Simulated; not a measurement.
# H4PtNa2F6MgPd, PBE: a self-consistent calculation at fixed positions

Program: an electronic-structure code (development build), plane waves with its own PAW datasets. The cell is a stack of two films. It was generated, and needn't be a real material.

## Input

Lengths are in Å, energies in eV and positions fractional. Keys for the starting density, mixing and convergence are left out.

```yaml
crystal:
  lattice:
    - [5.172964, 0.003631, 0.001253]
    - [-0.233363, -4.986697, -0.000716]
    - [0.00202, 0.001104, 8.328725]
  atoms:
    - { symbol: H, position: [0.186829, 0.495676, 0.282387] }
    - { symbol: H, position: [0.975471, 0.707302, 0.092556] }
    - { symbol: H, position: [0.685299, 0.988775, 0.335556] }
    - { symbol: H, position: [0.399912, 0.283761, 0.096543] }
    - { symbol: Pt, position: [0.182864, 0.490173, 0.098467] }
    - { symbol: Na, position: [0.180125, 0.989138, 0.311199] }
    - { symbol: Na, position: [0.689001, 0.493905, 0.307895] }
    - { symbol: F, position: [0.414677, 0.507515, 0.684463] }
    - { symbol: F, position: [0.246504, 0.976854, 0.858338] }
    - { symbol: F, position: [0.545202, 0.031863, 0.564571] }
    - { symbol: F, position: [0.002615, 0.176403, 0.55671] }
    - { symbol: F, position: [0.728541, 0.193588, 0.829396] }
    - { symbol: F, position: [0.879533, 0.646419, 0.685566] }
    - { symbol: Mg, position: [0.205802, 0.829023, 0.622458] }
    - { symbol: Pd, position: [0.71076, 0.343887, 0.623158] }
kpoints:
  mp_grid: { grid: [4, 4, 2], shift: [0.5, 0.5, 0.0] }
magnetization:
  spin_polarized: false
scf:
  occupations: { method: fermi_dirac }
  lower_state_search: "off"
hamiltonian:
  pseudopotentials: { kind: paw }
  xc: pbe
basis:
  ecutwfc: 420
```

## Result

- Free energy: -29300.9183 eV per cell, -1953.3946 eV per atom (its zero depends on the PAW datasets)
- Energy extrapolated to zero smearing: -29300.7943 eV per cell
- Valence electrons: 110
- k-points at the start of the run: 16
- Spin: not polarised

Electrons near each atom are the smooth valence density's integral over a sphere (radii in Å: H 0.66, Pt 1.40, Na 1.40, F 0.96, Mg 1.40, Pd 1.40). The spheres may overlap, only waves up to 11 Å⁻¹ are summed, and the values aren't ionic charges.

| Atom | Electrons |
|---|---|
| H 1 | 0.75 |
| H 2 | 0.73 |
| H 3 | 0.54 |
| H 4 | 0.73 |
| Pt 5 | 17.25 |
| Na 6 | 8.26 |
| Na 7 | 8.27 |
| F 8 | 6.76 |
| F 9 | 6.59 |
| F 10 | 6.80 |
| F 11 | 6.78 |
| F 12 | 6.64 |
| F 13 | 6.81 |
| Mg 14 | 9.31 |
| Pd 15 | 18.80 |

Long-wave Fourier components of the smooth valence density, as its integral over the cell times exp(-iG·r), in electrons:

| h k l | d, Å | Re | Im |
|---|---|---|---|
| 0 0 1 | 8.329 | -20.4 | 18.8 |
| 1 0 0 | 5.167 | 3.88 | -4.44 |
| 0 1 0 | 4.987 | -11.7 | -12.5 |
| 1 0 1 | 4.392 | -8.58 | -24.4 |
| 1 0 -1 | 4.390 | 19.2 | -11.9 |
| 0 1 -1 | 4.279 | -13.2 | -2.00 |
| 0 1 1 | 4.278 | -3.30 | 11.4 |
| 0 0 2 | 4.164 | -10.9 | -31.4 |
| 1 -1 0 | 3.676 | -17.6 | -17.9 |
| 1 1 0 | 3.506 | 21.3 | -6.89 |
| 1 -1 1 | 3.364 | 11.3 | 1.96 |
| 1 -1 -1 | 3.363 | -6.31 | 28.2 |
| 1 0 2 | 3.243 | -0.88 | -7.91 |
| 1 0 -2 | 3.242 | 6.02 | -1.45 |

This state isn't known to be the ground state.
